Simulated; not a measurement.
# Gd2Ge2Ti2, PBE +U: a self-consistent calculation at fixed positions

Program: an electronic-structure code (development build), plane waves with its own PAW datasets. The cell matches entry 1522160 of the Crystallography Open Database, at 1.003 times its volume per atom.

## Input

Lengths are in Å, energies in eV and positions fractional. Keys for the starting density, mixing and convergence are left out.

```yaml
crystal:
  lattice:
    - [-2.03575912, 2.03575912, 7.74609599]
    - [2.03575912, -2.03575912, 7.74609599]
    - [2.03575912, 2.03575912, -7.74609599]
  atoms:
    - { symbol: Gd, position: [0.3252, 0.3252, 0.0], spin: 7.0 }
    - { symbol: Gd, position: [0.6748, 0.6748, 0.0], spin: 7.0 }
    - { symbol: Ge, position: [0.1214, 0.1214, 0.0] }
    - { symbol: Ge, position: [0.8786, 0.8786, 0.0] }
    - { symbol: Ti, position: [0.0, 0.5, 0.5], spin: 1.0 }
    - { symbol: Ti, position: [0.5, 0.0, 0.5], spin: 1.0 }
kpoints:
  mp_grid: { grid: [5, 5, 6], shift: [0.0, 0.0, 0.0] }
magnetization:
  spin_polarized: true
scf:
  occupations: { method: fermi_dirac, width: 0.136 }
hamiltonian:
  pseudopotentials: { kind: paw }
  xc: pbe
  hubbard:
    projectors: all-electron-ortho-atomic
    sites:
      - { species: Gd, l: f, u_eff: 2.72 }
      - { species: Ti, l: d, u_eff: 4.54 }
basis:
  ecutwfc: 420
```

## Result

- Free energy: -32250.5280 eV per cell, -5375.0880 eV per atom (its zero depends on the PAW datasets)
- Energy extrapolated to zero smearing: -32250.4513 eV per cell
- Valence electrons: 88
- k-points at the start of the run: 76 (the crystal's symmetry wasn't imposed)
- Spin: collinear
- Total spin moment of the cell: about 18.3 μB

Electrons near each atom are the smooth valence density's integral over a sphere (radii in Å: Gd 1.40, Ge 1.40, Ti 1.40). The spheres may overlap, only waves up to 11 Å⁻¹ are summed, and the values aren't ionic charges. The spin moments are the program's own, from other spheres that don't overlap.

| Atom | Electrons | Spin moment, μB |
|---|---|---|
| Gd 1 | 15.73 | 7.19 |
| Gd 2 | 15.73 | 7.19 |
| Ge 3 | 13.23 | -0.12 |
| Ge 4 | 13.23 | -0.12 |
| Ti 5 | 10.79 | 1.35 |
| Ti 6 | 10.78 | 1.32 |

Long-wave Fourier components of the smooth valence density, as its integral over the cell times exp(-iG·r), in electrons:

| h k l | d, Å | Re | Im |
|---|---|---|---|
| 1 1 -1 | 7.746 | 4.05 | 0.00 |
| 0 1 0 | 3.938 | 4.55 | 0.00 |
| 0 1 -1 | 3.938 | 4.56 | 0.00 |
| 1 0 0 | 3.938 | 4.56 | 0.00 |
| 1 0 -1 | 3.938 | 4.55 | 0.00 |
| 2 2 -2 | 3.873 | -12.7 | 0.00 |
| 1 2 -2 | 3.197 | 8.28 | 0.00 |
| 1 2 -1 | 3.197 | 8.25 | 0.00 |
| 2 1 -2 | 3.197 | 8.25 | 0.00 |
| 2 1 -1 | 3.197 | 8.27 | 0.00 |
| 0 0 1 | 2.879 | 25.0 | 0.00 |
| 1 -1 0 | 2.879 | 24.9 | 0.00 |
| 0 2 -1 | 2.699 | -23.5 | 0.00 |
| 1 1 0 | 2.699 | -23.4 | 0.00 |

This state isn't known to be the ground state.
